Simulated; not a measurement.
# B15N16, PBE: a self-consistent calculation at fixed positions

Program: an electronic-structure code (development build), plane waves with its own PAW datasets. The cell is a crystal's, with a point defect. It was generated, and needn't be a real material.

## Input

Lengths are in Å, energies in eV and positions fractional. Keys for the starting density, mixing and convergence are left out.

```yaml
crystal:
  lattice:
    - [-3.59167572, 3.59167572, 3.59167572]
    - [3.59167572, -3.59167572, 3.59167572]
    - [3.59167572, 3.59167572, -3.59167572]
  atoms:
    - { symbol: B, position: [0.0, 0.25, 0.75] }
    - { symbol: B, position: [0.0, 0.5, 0.5] }
    - { symbol: B, position: [0.0, 0.75, 0.25] }
    - { symbol: B, position: [0.25, 0.0, 0.75] }
    - { symbol: B, position: [0.25, 0.25, 0.5] }
    - { symbol: B, position: [0.25, 0.5, 0.25] }
    - { symbol: B, position: [0.25, 0.75, 0.0] }
    - { symbol: B, position: [0.5, 0.0, 0.5] }
    - { symbol: B, position: [0.5, 0.25, 0.25] }
    - { symbol: B, position: [0.5, 0.5, 0.0] }
    - { symbol: B, position: [0.5, 0.75, 0.75] }
    - { symbol: B, position: [0.75, 0.0, 0.25] }
    - { symbol: B, position: [0.75, 0.25, 0.0] }
    - { symbol: B, position: [0.75, 0.5, 0.75] }
    - { symbol: B, position: [0.75, 0.75, 0.5] }
    - { symbol: "N", position: [0.25, 0.25, 0.25], spin: 0.25 }
    - { symbol: "N", position: [0.25, 0.5, 0.0] }
    - { symbol: "N", position: [0.25, 0.75, 0.75] }
    - { symbol: "N", position: [0.25, 0.0, 0.5] }
    - { symbol: "N", position: [0.5, 0.25, 0.0] }
    - { symbol: "N", position: [0.5, 0.5, 0.75] }
    - { symbol: "N", position: [0.5, 0.75, 0.5] }
    - { symbol: "N", position: [0.5, 0.0, 0.25] }
    - { symbol: "N", position: [0.75, 0.25, 0.75] }
    - { symbol: "N", position: [0.75, 0.5, 0.5] }
    - { symbol: "N", position: [0.75, 0.75, 0.25] }
    - { symbol: "N", position: [0.75, 0.0, 0.0], spin: 0.25 }
    - { symbol: "N", position: [0.0, 0.25, 0.5] }
    - { symbol: "N", position: [0.0, 0.5, 0.25] }
    - { symbol: "N", position: [0.0, 0.75, 0.0], spin: 0.25 }
    - { symbol: "N", position: [0.0, 0.0, 0.75], spin: 0.25 }
kpoints:
  mp_grid: { grid: [4, 4, 4], shift: [0.5, 0.5, 0.5] }
magnetization:
  spin_polarized: true
scf:
  occupations: { method: gaussian, width: 0.03 }
hamiltonian:
  pseudopotentials: { kind: paw }
  xc: pbe
basis:
  ecutwfc: 420
total_charge: -2
```

## Result

- Free energy: -8487.9079 eV per cell, -273.8035 eV per atom (its zero depends on the PAW datasets)
- Energy extrapolated to zero smearing: -8487.9069 eV per cell
- Valence electrons: 127
- k-points at the start of the run: 6
- Spin: collinear
- Total spin moment of the cell: about 1.0 μB

Electrons near each atom are the smooth valence density's integral over a sphere (radii in Å: B 1.15, N 1.02). The spheres may overlap, only waves up to 11 Å⁻¹ are summed, and the values aren't ionic charges. The spin moments are the program's own, from other spheres that don't overlap.

| Atom | Electrons | Spin moment, μB |
|---|---|---|
| B 1 | 4.42 | 0.00 |
| B 2 | 4.43 | 0.00 |
| B 3 | 4.42 | 0.00 |
| B 4 | 4.42 | 0.00 |
| B 5 | 4.42 | 0.00 |
| B 6 | 4.42 | 0.00 |
| B 7 | 4.42 | 0.00 |
| B 8 | 4.43 | 0.00 |
| B 9 | 4.42 | 0.00 |
| B 10 | 4.43 | 0.00 |
| B 11 | 4.42 | 0.00 |
| B 12 | 4.42 | 0.00 |
| B 13 | 4.42 | 0.00 |
| B 14 | 4.42 | 0.00 |
| B 15 | 4.42 | 0.00 |
| N 16 | 5.34 | 0.13 |
| N 17 | 5.56 | 0.01 |
| N 18 | 5.56 | 0.01 |
| N 19 | 5.56 | 0.01 |
| N 20 | 5.56 | 0.01 |
| N 21 | 5.56 | 0.01 |
| N 22 | 5.56 | 0.01 |
| N 23 | 5.56 | 0.01 |
| N 24 | 5.56 | 0.01 |
| N 25 | 5.56 | 0.01 |
| N 26 | 5.56 | 0.01 |
| N 27 | 5.34 | 0.13 |
| N 28 | 5.56 | 0.01 |
| N 29 | 5.56 | 0.01 |
| N 30 | 5.34 | 0.13 |
| N 31 | 5.34 | 0.13 |

Long-wave Fourier components of the smooth valence density, as its integral over the cell times exp(-iG·r), in electrons:

| h k l | d, Å | Re | Im |
|---|---|---|---|
| 1 0 0 | 5.079 | -1.94 | 0.00 |
| 0 0 1 | 5.079 | -1.94 | 0.00 |
| 0 1 0 | 5.079 | -1.94 | 0.00 |
| 0 1 -1 | 5.079 | -1.94 | 0.00 |
| 1 0 -1 | 5.079 | -1.94 | 0.00 |
| 1 -1 0 | 5.079 | -1.94 | 0.00 |
| 1 1 -1 | 3.592 | -1.58 | 0.00 |
| 1 -1 1 | 3.592 | -1.58 | 0.00 |
| 1 -1 -1 | 3.592 | -1.58 | 0.00 |
| 1 1 0 | 2.933 | -1.18 | 0.11 |
| 0 1 1 | 2.933 | -1.18 | 0.11 |
| 0 1 -2 | 2.933 | -1.18 | 0.11 |
| 0 2 -1 | 2.933 | -1.18 | -0.11 |
| 1 0 1 | 2.933 | -1.18 | 0.11 |

This state isn't known to be the ground state.
